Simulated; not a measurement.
# NbCrF6, LDA: a self-consistent calculation at fixed positions

Program: an electronic-structure code (development build), plane waves with its own PAW datasets. The cell is strained, with displaced atoms. It was generated, and needn't be a real material.

## Input

Lengths are in Å, energies in eV and positions fractional. Keys for the starting density, mixing and convergence are left out.

```yaml
crystal:
  lattice:
    - [-0.059093, 5.543173, 0.180083]
    - [5.439421, -0.059093, 0.16849]
    - [2.561627, 2.604659, -4.223986]
  atoms:
    - { symbol: Nb, position: [0.001125, 0.013828, 0.985001] }
    - { symbol: Cr, position: [0.483635, 0.511144, 0.01042] }
    - { symbol: F, position: [0.214311, 0.23558, 0.00304] }
    - { symbol: F, position: [0.277579, 0.751102, 0.980228] }
    - { symbol: F, position: [0.749212, 0.746749, 0.986344] }
    - { symbol: F, position: [0.748463, 0.238124, 0.002206] }
    - { symbol: F, position: [0.22536, 0.191453, 0.551306] }
    - { symbol: F, position: [0.782314, 0.769777, 0.458938] }
kpoints:
  mp_grid: { grid: [4, 4, 4], shift: [0.5, 0.0, 0.0] }
magnetization:
  spin_polarized: true
  magnetic_field: -4.48
scf:
  occupations: { method: methfessel_paxton, width: 0.0358 }
hamiltonian:
  pseudopotentials: { kind: paw }
  xc: lda
basis:
  ecutwfc: 420
```

## Result

- Free energy: -12530.6059 eV per cell, -1566.3257 eV per atom (its zero depends on the PAW datasets)
- Energy extrapolated to zero smearing: -12530.6053 eV per cell
- Valence electrons: 69
- k-points at the start of the run: 32
- Spin: collinear
- Total spin moment of the cell: about -3.1 μB

Electrons near each atom are the smooth valence density's integral over a sphere (radii in Å: Nb 1.40, Cr 1.40, F 0.96). The spheres may overlap, only waves up to 11 Å⁻¹ are summed, and the values aren't ionic charges. The spin moments are the program's own, from other spheres that don't overlap.

| Atom | Electrons | Spin moment, μB |
|---|---|---|
| Nb 1 | 12.47 | 0.26 |
| Cr 2 | 13.88 | -2.64 |
| F 3 | 6.85 | 0.01 |
| F 4 | 6.78 | -0.03 |
| F 5 | 6.77 | -0.01 |
| F 6 | 6.76 | 0.02 |
| F 7 | 6.71 | 0.00 |
| F 8 | 6.66 | -0.01 |

Long-wave Fourier components of the smooth valence density, as its integral over the cell times exp(-iG·r), in electrons:

| h k l | d, Å | Re | Im |
|---|---|---|---|
| 1 0 0 | 4.823 | 0.50 | -0.95 |
| 0 1 0 | 4.749 | 1.98 | 0.55 |
| 1 0 1 | 4.549 | -0.35 | 0.39 |
| 0 1 1 | 4.496 | -2.07 | 1.61 |
| 0 0 1 | 4.385 | 32.8 | 1.60 |
| 1 -1 0 | 3.924 | 30.9 | 2.86 |
| 1 1 1 | 3.830 | 31.2 | -1.93 |
| 1 1 0 | 3.019 | 6.29 | -3.68 |
| 1 -1 -1 | 2.927 | 5.10 | 5.40 |
| 1 -1 1 | 2.922 | 5.51 | 5.58 |
| 2 0 1 | 2.767 | 5.10 | -0.63 |
| 1 1 2 | 2.767 | 4.91 | -2.45 |
| 0 2 1 | 2.716 | 4.07 | -2.99 |
| 1 0 -1 | 2.657 | -7.26 | -1.73 |

This state isn't known to be the ground state.
